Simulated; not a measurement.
# Se2Ni2, a composed functional: a self-consistent calculation at fixed positions

Program: an electronic-structure code (development build), plane waves with its own PAW datasets. The cell is a known structure type with other elements put in, at an estimated volume. It was generated, and needn't be a real material.

## Input

Lengths are in Å, energies in eV and positions fractional. Keys for the starting density, mixing and convergence are left out.

```yaml
crystal:
  lattice:
    - [1.83435253, 3.17718769, 0.0]
    - [-1.83435253, 3.17718769, 0.0]
    - [0.0, 0.0, 5.96288133]
  atoms:
    - { symbol: Se, position: [0.3333, 0.3334, 0.25] }
    - { symbol: Se, position: [0.6666, 0.6667, 0.75] }
    - { symbol: Ni, position: [0.0, 0.0, 0.0], spin: 2.0 }
    - { symbol: Ni, position: [0.0, 0.0, 0.5], spin: -2.0 }
kpoints:
  mp_grid: { grid: [6, 6, 3], shift: [0, 0, 0] }
magnetization:
  spin_polarized: true
scf:
  occupations: { method: fermi_dirac }
hamiltonian:
  pseudopotentials: { kind: paw }
  xc:
    exchange: pbe
    correlation: pbe
    exx: { coeff: 0.113, omega: 0.31 }
basis:
  ecutwfc: 420
```

## Result

- Free energy: -22618.1061 eV per cell, -5654.5265 eV per atom (its zero depends on the PAW datasets)
- Energy extrapolated to zero smearing: -22618.1003 eV per cell
- Valence electrons: 68
- k-points at the start of the run: 34
- Spin: collinear
- Total spin moment of the cell: about 0.0 μB

Electrons near each atom are the smooth valence density's integral over a sphere (radii in Å: Se 1.40, Ni 1.38). The spheres may overlap, only waves up to 11 Å⁻¹ are summed, and the values aren't ionic charges. The spin moments are the program's own, from other spheres that don't overlap.

| Atom | Electrons | Spin moment, μB |
|---|---|---|
| Se 1 | 15.13 | 0.00 |
| Se 2 | 15.13 | 0.00 |
| Ni 3 | 17.32 | 1.19 |
| Ni 4 | 17.32 | -1.19 |

Long-wave Fourier components of the smooth valence density, as its integral over the cell times exp(-iG·r), in electrons:

| h k l | d, Å | Re | Im |
|---|---|---|---|
| 0 1 0 | 3.177 | 16.5 | 0.00 |
| 1 0 0 | 3.177 | 16.5 | 0.00 |
| 1 1 0 | 3.177 | 16.5 | 0.00 |
| 0 0 2 | 2.981 | 5.36 | 0.00 |
| 0 1 1 | 2.804 | -18.0 | 0.01 |
| 0 1 -1 | 2.804 | 18.0 | -0.01 |
| 1 0 1 | 2.804 | -18.0 | -0.01 |
| 1 0 -1 | 2.804 | 18.0 | 0.01 |
| 1 1 1 | 2.804 | 18.0 | 0.00 |
| 1 1 -1 | 2.804 | -18.0 | 0.00 |
| 0 1 2 | 2.174 | 30.7 | 0.00 |
| 0 1 -2 | 2.174 | 30.7 | 0.00 |
| 1 0 2 | 2.174 | 30.7 | 0.00 |
| 1 0 -2 | 2.174 | 30.7 | 0.00 |

This state isn't known to be the ground state.
